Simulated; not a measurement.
# NiY, r2SCAN: a self-consistent calculation at fixed positions

Program: an electronic-structure code (development build), plane waves with its own PAW datasets. The cell is a known structure type with other elements put in, at an estimated volume. It was generated, and needn't be a real material.

## Input

Lengths are in Å, energies in eV and positions fractional. Keys for the starting density, mixing and convergence are left out.

```yaml
crystal:
  lattice:
    - [3.407695, 0.0, 0.0]
    - [0.0, 3.407695, 0.0]
    - [0.0, 0.0, 3.407695]
  atoms:
    - { symbol: Ni, position: [0.0, 0.0, 0.0] }
    - { symbol: "Y", position: [0.5, 0.5, 0.5] }
kpoints:
  mp_grid: { grid: [5, 5, 5], shift: [0.0, 0.0, 0.0] }
magnetization:
  spin_polarized: false
scf:
  occupations: { method: methfessel_paxton, width: 0.0146 }
  lower_state_search: "off"
hamiltonian:
  pseudopotentials: { kind: paw }
  xc: r2scan
basis:
  ecutwfc: 500
```

## Result

- Free energy: -9705.5645 eV per cell, -4852.7823 eV per atom (its zero depends on the PAW datasets)
- Energy extrapolated to zero smearing: -9705.5644 eV per cell
- Valence electrons: 29
- k-points at the start of the run: 10
- Spin: not polarised

Electrons near each atom are the smooth valence density's integral over a sphere (radii in Å: Ni 1.38, Y 1.40). The spheres may overlap, only waves up to 11 Å⁻¹ are summed, and the values aren't ionic charges.

| Atom | Electrons |
|---|---|
| Ni 1 | 17.54 |
| Y 2 | 8.85 |

Long-wave Fourier components of the smooth valence density, as the integral over the cell of the density times exp(-iG·r), in electrons:

| h k l | d, Å | Re | Im |
|---|---|---|---|
| 0 0 1 | 3.408 | 8.50 | 0.00 |
| 0 1 0 | 3.408 | 8.50 | 0.00 |
| 1 0 0 | 3.408 | 8.50 | 0.00 |
| 0 1 1 | 2.410 | 15.9 | 0.00 |
| 0 1 -1 | 2.410 | 15.9 | 0.00 |
| 1 0 1 | 2.410 | 15.9 | 0.00 |
| 1 0 -1 | 2.410 | 15.9 | 0.00 |
| 1 1 0 | 2.410 | 15.9 | 0.00 |
| 1 -1 0 | 2.410 | 15.9 | 0.00 |
| 1 1 1 | 1.967 | 7.48 | 0.00 |
| 1 1 -1 | 1.967 | 7.48 | 0.00 |
| 1 -1 1 | 1.967 | 7.48 | 0.00 |
| 1 -1 -1 | 1.967 | 7.48 | 0.00 |
| 0 0 2 | 1.704 | 11.0 | 0.00 |

This state isn't known to be the ground state. Spin polarisation was switched off, and a magnetic state may lie much lower.
